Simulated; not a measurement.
# Mo2InO8Rb, a composed functional: a self-consistent calculation at fixed positions

Program: an electronic-structure code (development build), plane waves with its own PAW datasets. The cell is strained, with displaced atoms. It was generated, and needn't be a real material.

## Input

Lengths are in Å, energies in eV and positions fractional. Keys for the starting density, mixing and convergence are left out.

```yaml
crystal:
  lattice:
    - [5.772315, -0.003798, -0.004332]
    - [-2.889446, 5.022974, -0.011613]
    - [-0.005677, -0.020851, 7.488652]
  atoms:
    - { symbol: Mo, position: [0.34177, 0.673711, 0.239221] }
    - { symbol: Mo, position: [0.666693, 0.334466, 0.756616] }
    - { symbol: In, position: [0.986189, 0.000105, 0.998737] }
    - { symbol: O, position: [0.330475, 0.666847, 0.493552] }
    - { symbol: O, position: [0.669466, 0.335211, 0.503732] }
    - { symbol: Rb, position: [0.003137, 0.998272, 0.497187] }
    - { symbol: O, position: [0.145546, 0.296004, 0.175933] }
    - { symbol: O, position: [0.703734, 0.838999, 0.167187] }
    - { symbol: O, position: [0.15911, 0.85271, 0.176011] }
    - { symbol: O, position: [0.299572, 0.151767, 0.826715] }
    - { symbol: O, position: [0.85604, 0.712777, 0.826424] }
    - { symbol: O, position: [0.850587, 0.159881, 0.829383] }
kpoints:
  mp_grid: { grid: [4, 4, 3], shift: [0.5, 0.5, 0.0] }
magnetization:
  spin_polarized: false
scf:
  occupations: { method: fermi_dirac }
  lower_state_search: "off"
hamiltonian:
  pseudopotentials: { kind: paw }
  xc: { exchange: b88, correlation: pbe }
basis:
  ecutwfc: 420
```

## Result

- Free energy: -23388.6766 eV per cell, -1949.0564 eV per atom (its zero depends on the PAW datasets)
- Energy extrapolated to zero smearing: -23388.6766 eV per cell
- Valence electrons: 98
- k-points at the start of the run: 24
- Spin: not polarised

Electrons near each atom are the smooth valence density's integral over a sphere (radii in Å: Mo 1.40, In 1.40, O 0.95, Rb 1.40). The spheres may overlap, only waves up to 11 Å⁻¹ are summed, and the values aren't ionic charges.

| Atom | Electrons |
|---|---|
| Mo 1 | 13.14 |
| Mo 2 | 13.09 |
| In 3 | 12.52 |
| O 4 | 5.51 |
| O 5 | 5.51 |
| Rb 6 | 7.49 |
| O 7 | 5.67 |
| O 8 | 5.75 |
| O 9 | 5.68 |
| O 10 | 5.67 |
| O 11 | 5.69 |
| O 12 | 5.73 |

Long-wave Fourier components of the smooth valence density, as its integral over the cell times exp(-iG·r), in electrons:

| h k l | d, Å | Re | Im |
|---|---|---|---|
| 0 0 1 | 7.489 | 9.71 | -0.15 |
| 0 1 0 | 5.021 | 10.4 | 0.38 |
| 1 -1 0 | 5.007 | 10.2 | 0.49 |
| 1 0 0 | 5.002 | 9.94 | 0.84 |
| 0 1 -1 | 4.181 | -10.8 | 0.44 |
| 1 0 -1 | 4.167 | 35.1 | 0.48 |
| 1 -1 1 | 4.165 | 35.6 | 1.27 |
| 0 1 1 | 4.160 | 35.9 | -0.01 |
| 1 -1 -1 | 4.160 | -10.3 | 1.52 |
| 1 0 1 | 4.151 | -10.8 | 1.52 |
| 0 0 2 | 3.744 | -10.9 | 0.10 |
| 0 1 -2 | 3.010 | 4.00 | -0.40 |
| 1 0 -2 | 3.003 | 15.9 | 0.20 |
| 1 -1 2 | 3.001 | 15.8 | 1.01 |

This state isn't known to be the ground state.
